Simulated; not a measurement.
# Bi4Pd6, r2SCAN: a self-consistent calculation at fixed positions

Program: an electronic-structure code (development build), plane waves with its own PAW datasets. The cell is a known structure type with other elements put in, at an estimated volume. It was generated, and needn't be a real material.

## Input

Lengths are in Å, energies in eV and positions fractional. Keys for the starting density, mixing and convergence are left out.

```yaml
crystal:
  lattice:
    - [0.0, 5.80452559, 0.0]
    - [2.91976824, -2.9022628, 5.11166833]
    - [4.79346473, 0.0, -5.11166833]
  atoms:
    - { symbol: Bi, position: [0.438, 0.16, 0.135] }
    - { symbol: Bi, position: [0.722, 0.16, 0.635] }
    - { symbol: Bi, position: [0.839, 0.0, 0.0] }
    - { symbol: Bi, position: [0.161, 0.0, 0.5] }
    - { symbol: Pd, position: [0.074, 0.426, 0.474] }
    - { symbol: Pd, position: [0.352, 0.426, 0.974] }
    - { symbol: Pd, position: [0.518, 0.78, 0.299] }
    - { symbol: Pd, position: [0.262, 0.78, 0.799] }
    - { symbol: Pd, position: [0.924, 0.562, 0.081] }
    - { symbol: Pd, position: [0.638, 0.562, 0.581] }
kpoints:
  mp_grid: { grid: [4, 3, 3], shift: [0.5, 0.0, 0.5] }
magnetization:
  spin_polarized: false
scf:
  occupations: { method: fermi_dirac }
  lower_state_search: "off"
hamiltonian:
  pseudopotentials: { kind: paw }
  xc: r2scan
basis:
  ecutwfc: 500
```

## Result

- Free energy: -91556.5386 eV per cell, -9155.6539 eV per atom (its zero depends on the PAW datasets)
- Energy extrapolated to zero smearing: -91556.4393 eV per cell
- Valence electrons: 168
- k-points at the start of the run: 18
- Spin: not polarised

Electrons near each atom are the smooth valence density's integral over a sphere (radii in Å: Bi 1.40, Pd 1.40). The spheres may overlap, only waves up to 11 Å⁻¹ are summed, and the values aren't ionic charges.

| Atom | Electrons |
|---|---|
| Bi 1 | 12.92 |
| Bi 2 | 12.92 |
| Bi 3 | 12.75 |
| Bi 4 | 12.75 |
| Pd 5 | 17.24 |
| Pd 6 | 17.24 |
| Pd 7 | 17.20 |
| Pd 8 | 17.20 |
| Pd 9 | 17.03 |
| Pd 10 | 17.03 |

Long-wave Fourier components of the smooth valence density, as its integral over the cell times exp(-iG·r), in electrons:

| h k l | d, Å | Re | Im |
|---|---|---|---|
| 0 1 0 | 5.626 | -14.3 | 8.37 |
| 1 0 0 | 5.159 | -8.67 | -6.95 |
| 1 -1 0 | 5.159 | -8.68 | 6.94 |
| 1 0 -1 | 4.383 | -6.28 | -9.73 |
| 1 -1 1 | 4.383 | 6.28 | -9.72 |
| 1 0 1 | 3.844 | 0.35 | -1.30 |
| 1 -1 -1 | 3.844 | -0.35 | -1.30 |
| 0 0 2 | 3.349 | 32.0 | -16.3 |
| 0 1 -2 | 3.342 | -4.00 | -30.3 |
| 1 1 -1 | 3.168 | 1.81 | 2.73 |
| 1 -2 1 | 3.168 | -1.81 | 2.73 |
| 1 1 0 | 3.150 | -2.22 | -5.11 |
| 1 -2 0 | 3.150 | -2.22 | 5.12 |
| 1 0 -2 | 3.000 | -3.06 | 1.42 |

This state isn't known to be the ground state.
